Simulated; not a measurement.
# C2H4Br2F2, r2SCANh: a self-consistent calculation at fixed positions

Program: an electronic-structure code (development build), plane waves with its own PAW datasets. The cell is a known structure type with other elements put in, then strained and with its atoms displaced. It was generated, and needn't be a real material.

## Input

Lengths are in Å, energies in eV and positions fractional. Keys for the starting density, mixing and convergence are left out.

```yaml
crystal:
  lattice:
    - [6.860678, -0.044626, -0.136255]
    - [-0.02735, 4.199102, 0.079643]
    - [-1.686115, 0.101922, 4.91009]
  atoms:
    - { symbol: C, position: [0.200885, 0.872954, 0.346752] }
    - { symbol: C, position: [0.806734, 0.368962, 0.643887] }
    - { symbol: H, position: [0.148252, 0.622863, 0.298818] }
    - { symbol: H, position: [0.85297, 0.107631, 0.71273] }
    - { symbol: H, position: [0.268344, 0.899989, 0.572123] }
    - { symbol: H, position: [0.727099, 0.390671, 0.424584] }
    - { symbol: Br, position: [0.36501, 0.98831, 0.177467] }
    - { symbol: Br, position: [0.640518, 0.484569, 0.841962] }
    - { symbol: F, position: [0.011899, 0.047033, 0.265624] }
    - { symbol: F, position: [0.987935, 0.530185, 0.74277] }
kpoints:
  mp_grid: { grid: [2, 3, 2], shift: [0, 0, 0] }
magnetization:
  spin_polarized: false
scf:
  occupations: { method: fermi_dirac, width: 0.0139 }
hamiltonian:
  pseudopotentials: { kind: paw }
  xc: r2scanh
basis:
  ecutwfc: 500
```

## Result

The hybrid ran on the mesh above. Its free energy and density were then corrected to a 3×4×4 mesh, by adding the change that an r2SCAN run showed between the two meshes.

- Free energy: -7770.2575 eV per cell, -777.0257 eV per atom (its zero depends on the PAW datasets)
- Valence electrons: 40
- k-points at the start of the run: 8
- Spin: not polarised

Electrons near each atom are the smooth valence density's integral over a sphere (radii in Å: C 1.06, H 0.66, Br 1.40, F 0.96). The spheres may overlap, only waves up to 11 Å⁻¹ are summed, and the values aren't ionic charges.

| Atom | Electrons |
|---|---|
| C 1 | 4.75 |
| C 2 | 4.75 |
| H 3 | 0.86 |
| H 4 | 0.81 |
| H 5 | 0.86 |
| H 6 | 0.89 |
| Br 7 | 6.54 |
| Br 8 | 6.31 |
| F 9 | 6.82 |
| F 10 | 6.88 |

Long-wave Fourier components of the smooth valence density, as its integral over the cell times exp(-iG·r), in electrons:

| h k l | d, Å | Re | Im |
|---|---|---|---|
| 1 0 0 | 6.444 | 8.89 | 0.08 |
| 0 0 1 | 4.873 | -1.67 | -0.38 |
| 1 0 -1 | 4.750 | 7.33 | 0.08 |
| 0 1 0 | 4.197 | 0.01 | -0.75 |
| 1 1 0 | 3.517 | 5.21 | -10.4 |
| 1 -1 0 | 3.516 | -5.68 | -9.19 |
| 1 0 1 | 3.370 | -13.4 | 0.58 |
| 2 0 -1 | 3.250 | 1.76 | -0.40 |
| 0 1 1 | 3.240 | 0.50 | -17.4 |
| 2 0 0 | 3.222 | 4.58 | 0.20 |
| 1 -1 -1 | 3.203 | 1.35 | 7.50 |
| 0 1 -1 | 3.123 | -1.57 | 17.1 |
| 1 1 -1 | 3.090 | -0.97 | 7.98 |
| 1 1 1 | 2.662 | -4.02 | -6.79 |

This state isn't known to be the ground state.
